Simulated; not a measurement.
# Li4H6Zr2, PBE: a self-consistent calculation at fixed positions

Program: an electronic-structure code (development build), plane waves with its own PAW datasets. The cell is a slab in vacuum. It was generated, and needn't be a real material.

## Input

Lengths are in Å, energies in eV and positions fractional. Keys for the starting density, mixing and convergence are left out.

```yaml
crystal:
  lattice:
    - [5.364864, 0.0, 0.0]
    - [1.861968, -5.813338, 0.0]
    - [0.0, 0.0, 15.602509]
  atoms:
    - { symbol: Li, position: [0.812032, 0.54586, 0.180795] }
    - { symbol: Li, position: [0.708777, 0.042065, 0.190212] }
    - { symbol: H, position: [0.582339, 0.592125, 0.051603] }
    - { symbol: H, position: [0.600497, 0.080318, 0.053438] }
    - { symbol: Zr, position: [0.836265, 0.297517, 0.024449] }
    - { symbol: Zr, position: [0.332226, 0.910646, 0.092532] }
    - { symbol: H, position: [0.039548, 0.703318, 0.143241] }
    - { symbol: H, position: [0.040936, 0.244961, 0.12807] }
    - { symbol: H, position: [0.475036, 0.883287, 0.215639] }
    - { symbol: H, position: [0.491646, 0.336208, 0.22952] }
    - { symbol: Li, position: [0.327804, 0.414, 0.09856] }
    - { symbol: Li, position: [0.869322, 0.806752, 0.006964] }
kpoints:
  mp_grid: { grid: [4, 3, 1], shift: [0.5, 0.0, 0.0] }
magnetization:
  spin_polarized: false
scf:
  occupations: { method: fermi_dirac }
  lower_state_search: "off"
hamiltonian:
  pseudopotentials: { kind: paw }
  xc: pbe
basis:
  ecutwfc: 420
```

## Result

- Free energy: -9278.8690 eV per cell, -773.2391 eV per atom (its zero depends on the PAW datasets)
- Energy extrapolated to zero smearing: -9278.7209 eV per cell
- Valence electrons: 42
- k-points at the start of the run: 6
- Spin: not polarised

Electrons near each atom are the smooth valence density's integral over a sphere (radii in Å: Li 1.40, H 0.66, Zr 1.40). The spheres may overlap, only waves up to 11 Å⁻¹ are summed, and the values aren't ionic charges.

| Atom | Electrons |
|---|---|
| Li 1 | 2.60 |
| Li 2 | 2.70 |
| H 3 | 0.69 |
| H 4 | 0.66 |
| Zr 5 | 10.02 |
| Zr 6 | 9.91 |
| H 7 | 0.61 |
| H 8 | 0.68 |
| H 9 | 0.65 |
| H 10 | 0.57 |
| Li 11 | 2.75 |
| Li 12 | 2.63 |

Long-wave Fourier components of the smooth valence density, as its integral over the cell times exp(-iG·r), in electrons:

| h k l | d, Å | Re | Im |
|---|---|---|---|
| 0 0 1 | 15.602 | 32.3 | -19.5 |
| 0 0 2 | 7.801 | 13.6 | -23.4 |
| 0 1 0 | 5.813 | 4.15 | -3.10 |
| 0 1 1 | 5.447 | 3.50 | -6.09 |
| 0 1 -1 | 5.447 | 2.47 | -0.51 |
| 0 0 3 | 5.201 | 2.41 | -15.2 |
| 1 0 0 | 5.109 | -0.77 | 3.98 |
| 1 0 1 | 4.856 | 0.82 | 6.36 |
| 1 0 -1 | 4.856 | 1.55 | 0.12 |
| 0 1 2 | 4.661 | 1.21 | -7.98 |
| 0 1 -2 | 4.661 | -0.35 | -0.26 |
| 1 1 0 | 4.595 | 3.21 | -9.72 |
| 1 1 1 | 4.408 | 0.51 | -8.56 |
| 1 1 -1 | 4.408 | 7.28 | -9.61 |

This state isn't known to be the ground state.
